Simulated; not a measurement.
# AlCr3, r2SCAN: a self-consistent calculation at fixed positions

Program: an electronic-structure code (development build), plane waves with its own PAW datasets. The cell is a known structure type with other elements put in, at an estimated volume. It was generated, and needn't be a real material.

## Input

Lengths are in Å, energies in eV and positions fractional. Keys for the starting density, mixing and convergence are left out.

```yaml
crystal:
  lattice:
    - [3.657831, 0.0, 0.0]
    - [0.0, 3.657831, 0.0]
    - [0.0, 0.0, 3.657831]
  atoms:
    - { symbol: Al, position: [0.0, 0.0, 0.0] }
    - { symbol: Cr, position: [0.0, 0.5, 0.5] }
    - { symbol: Cr, position: [0.5, 0.0, 0.5] }
    - { symbol: Cr, position: [0.5, 0.5, 0.0] }
kpoints:
  mp_grid: { grid: [5, 5, 5], shift: [0.0, 0.0, 0.0] }
magnetization:
  spin_polarized: false
scf:
  occupations: { method: fermi_dirac }
  lower_state_search: "off"
hamiltonian:
  pseudopotentials: { kind: paw }
  xc: r2scan
basis:
  ecutwfc: 500
```

## Result

- Free energy: -10687.1864 eV per cell, -2671.7966 eV per atom (its zero depends on the PAW datasets)
- Energy extrapolated to zero smearing: -10687.1442 eV per cell
- Valence electrons: 45
- k-points at the start of the run: 10
- Spin: not polarised

Electrons near each atom are the smooth valence density's integral over a sphere (radii in Å: Al 1.40, Cr 1.40). The spheres may overlap, only waves up to 11 Å⁻¹ are summed, and the values aren't ionic charges.

| Atom | Electrons |
|---|---|
| Al 1 | 2.79 |
| Cr 2 | 13.81 |
| Cr 3 | 13.81 |
| Cr 4 | 13.81 |

Long-wave Fourier components of the smooth valence density, as its integral over the cell times exp(-iG·r), in electrons:

| h k l | d, Å | Re | Im |
|---|---|---|---|
| 0 0 1 | 3.658 | -9.55 | 0.00 |
| 0 1 0 | 3.658 | -9.55 | 0.00 |
| 1 0 0 | 3.658 | -9.55 | 0.00 |
| 0 1 1 | 2.587 | -8.14 | 0.00 |
| 0 1 -1 | 2.587 | -8.14 | 0.00 |
| 1 0 1 | 2.587 | -8.14 | 0.00 |
| 1 0 -1 | 2.587 | -8.14 | 0.00 |
| 1 1 0 | 2.587 | -8.14 | 0.00 |
| 1 -1 0 | 2.587 | -8.14 | 0.00 |
| 1 1 1 | 2.112 | 20.7 | 0.00 |
| 1 1 -1 | 2.112 | 20.7 | 0.00 |
| 1 -1 1 | 2.112 | 20.7 | 0.00 |
| 1 -1 -1 | 2.112 | 20.7 | 0.00 |
| 0 0 2 | 1.829 | 17.4 | 0.00 |

This state isn't known to be the ground state.
